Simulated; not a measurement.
# CuC2N2S2, PBE: a self-consistent calculation at fixed positions

Program: an electronic-structure code (development build), plane waves with its own PAW datasets. The cell is strained, with displaced atoms. It was generated, and needn't be a real material.

## Input

Lengths are in Å, energies in eV and positions fractional. Keys for the starting density, mixing and convergence are left out.

```yaml
crystal:
  lattice:
    - [3.878207, -0.014661, -0.021084]
    - [1.62509, 5.186485, 0.038281]
    - [0.480087, 1.158407, 6.032197]
  atoms:
    - { symbol: Cu, position: [0.002072, 0.997219, 0.001453] }
    - { symbol: C, position: [0.216141, 0.529366, 0.77944] }
    - { symbol: C, position: [0.801654, 0.48531, 0.219028] }
    - { symbol: "N", position: [0.854063, 0.27562, 0.154502] }
    - { symbol: "N", position: [0.143048, 0.731322, 0.840345] }
    - { symbol: S, position: [0.330005, 0.229545, 0.707459] }
    - { symbol: S, position: [0.659654, 0.786149, 0.286713] }
kpoints:
  mp_grid: { grid: [5, 4, 3], shift: [0.0, 0.0, 0.5] }
magnetization:
  spin_polarized: false
scf:
  occupations: { method: fermi_dirac }
  lower_state_search: "off"
hamiltonian:
  pseudopotentials: { kind: paw }
  xc: pbe
basis:
  ecutwfc: 420
```

## Result

- Free energy: -9696.6924 eV per cell, -1385.2418 eV per atom (its zero depends on the PAW datasets)
- Energy extrapolated to zero smearing: -9696.6411 eV per cell
- Valence electrons: 49
- k-points at the start of the run: 31
- Spin: not polarised

Electrons near each atom are the smooth valence density's integral over a sphere (radii in Å: Cu 1.40, C 1.06, N 1.02, S 1.32). The spheres may overlap, only waves up to 11 Å⁻¹ are summed, and the values aren't ionic charges.

| Atom | Electrons |
|---|---|
| Cu 1 | 18.94 |
| C 2 | 4.69 |
| C 3 | 4.49 |
| N 4 | 5.21 |
| N 5 | 5.36 |
| S 6 | 5.49 |
| S 7 | 5.51 |

Long-wave Fourier components of the smooth valence density, as the integral over the cell of the density times exp(-iG·r), in electrons:

| h k l | d, Å | Re | Im |
|---|---|---|---|
| 0 0 1 | 6.024 | 21.4 | -0.10 |
| 0 1 0 | 5.090 | 11.1 | 0.52 |
| 0 1 1 | 4.333 | 14.3 | 0.04 |
| 1 0 0 | 3.705 | 18.4 | -0.34 |
| 0 1 -1 | 3.557 | 14.3 | 0.67 |
| 1 1 0 | 3.514 | 14.0 | 0.19 |
| 1 1 1 | 3.250 | 8.02 | 0.38 |
| 1 0 1 | 3.171 | 31.5 | -0.12 |
| 1 0 -1 | 3.141 | 4.44 | 0.13 |
| 0 0 2 | 3.012 | 3.29 | -0.54 |
| 1 1 -1 | 2.859 | 27.1 | -0.50 |
| 0 1 2 | 2.851 | 9.34 | -0.17 |
| 1 -1 0 | 2.655 | 10.1 | -0.29 |
| 0 2 0 | 2.545 | 7.53 | 0.74 |

This state isn't known to be the ground state.
